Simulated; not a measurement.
# Mo2C3Gd2, r2SCAN: a self-consistent calculation at fixed positions

Program: an electronic-structure code (development build), plane waves with its own PAW datasets. The cell is a known structure type with other elements put in, at an estimated volume. It was generated, and needn't be a real material.

## Input

Lengths are in Å, energies in eV and positions fractional. Keys for the starting density, mixing and convergence are left out.

```yaml
crystal:
  lattice:
    - [0.0, 3.439538, 0.0]
    - [6.007861, -1.719769, 0.0]
    - [2.126728, 0.0, -5.460392]
  atoms:
    - { symbol: Mo, position: [0.1516, 0.3032, 0.6722] }
    - { symbol: Mo, position: [0.8484, 0.6968, 0.3278] }
    - { symbol: C, position: [0.0, 0.0, 0.0] }
    - { symbol: Gd, position: [0.3896, 0.7792, 0.8278] }
    - { symbol: Gd, position: [0.6104, 0.2208, 0.1722] }
    - { symbol: C, position: [0.7511, 0.5022, 0.7382] }
    - { symbol: C, position: [0.2489, 0.4978, 0.2618] }
kpoints:
  mp_grid: { grid: [6, 3, 4], shift: [0.0, 0.5, 0.5] }
magnetization:
  spin_polarized: false
scf:
  occupations: { method: fermi_dirac }
  lower_state_search: standard
hamiltonian:
  pseudopotentials: { kind: paw }
  xc: r2scan
basis:
  ecutwfc: 500
```

## Result

- Free energy: -29368.0923 eV per cell, -4195.4418 eV per atom (its zero depends on the PAW datasets)
- Energy extrapolated to zero smearing: -29367.9181 eV per cell
- Valence electrons: 76
- k-points at the start of the run: 36
- Spin: not polarised

Electrons near each atom are the smooth valence density's integral over a sphere (radii in Å: Mo 1.40, C 1.06, Gd 1.40). The spheres may overlap, only waves up to 11 Å⁻¹ are summed, and the values aren't ionic charges.

| Atom | Electrons |
|---|---|
| Mo 1 | 12.69 |
| Mo 2 | 12.69 |
| C 3 | 3.79 |
| Gd 4 | 15.90 |
| Gd 5 | 15.90 |
| C 6 | 3.76 |
| C 7 | 3.76 |

Long-wave Fourier components of the smooth valence density, as its integral over the cell times exp(-iG·r), in electrons:

| h k l | d, Å | Re | Im |
|---|---|---|---|
| 0 1 0 | 5.598 | -5.61 | 0.00 |
| 0 0 1 | 5.460 | 6.26 | 0.00 |
| 0 1 1 | 4.897 | 3.02 | 0.00 |
| 0 1 -1 | 3.348 | 13.4 | 0.00 |
| 1 0 0 | 3.288 | -4.95 | 0.00 |
| 1 -1 0 | 3.288 | -4.94 | 0.00 |
| 0 2 1 | 2.966 | -16.2 | 0.00 |
| 1 0 1 | 2.959 | 8.59 | 0.00 |
| 1 -1 -1 | 2.959 | 8.59 | 0.00 |
| 0 1 2 | 2.904 | -20.6 | 0.00 |
| 0 2 0 | 2.799 | -22.9 | 0.00 |
| 0 0 2 | 2.730 | -20.5 | 0.00 |
| 1 0 -1 | 2.693 | -24.8 | 0.00 |
| 1 -1 1 | 2.693 | -24.8 | 0.00 |

This state isn't known to be the ground state.
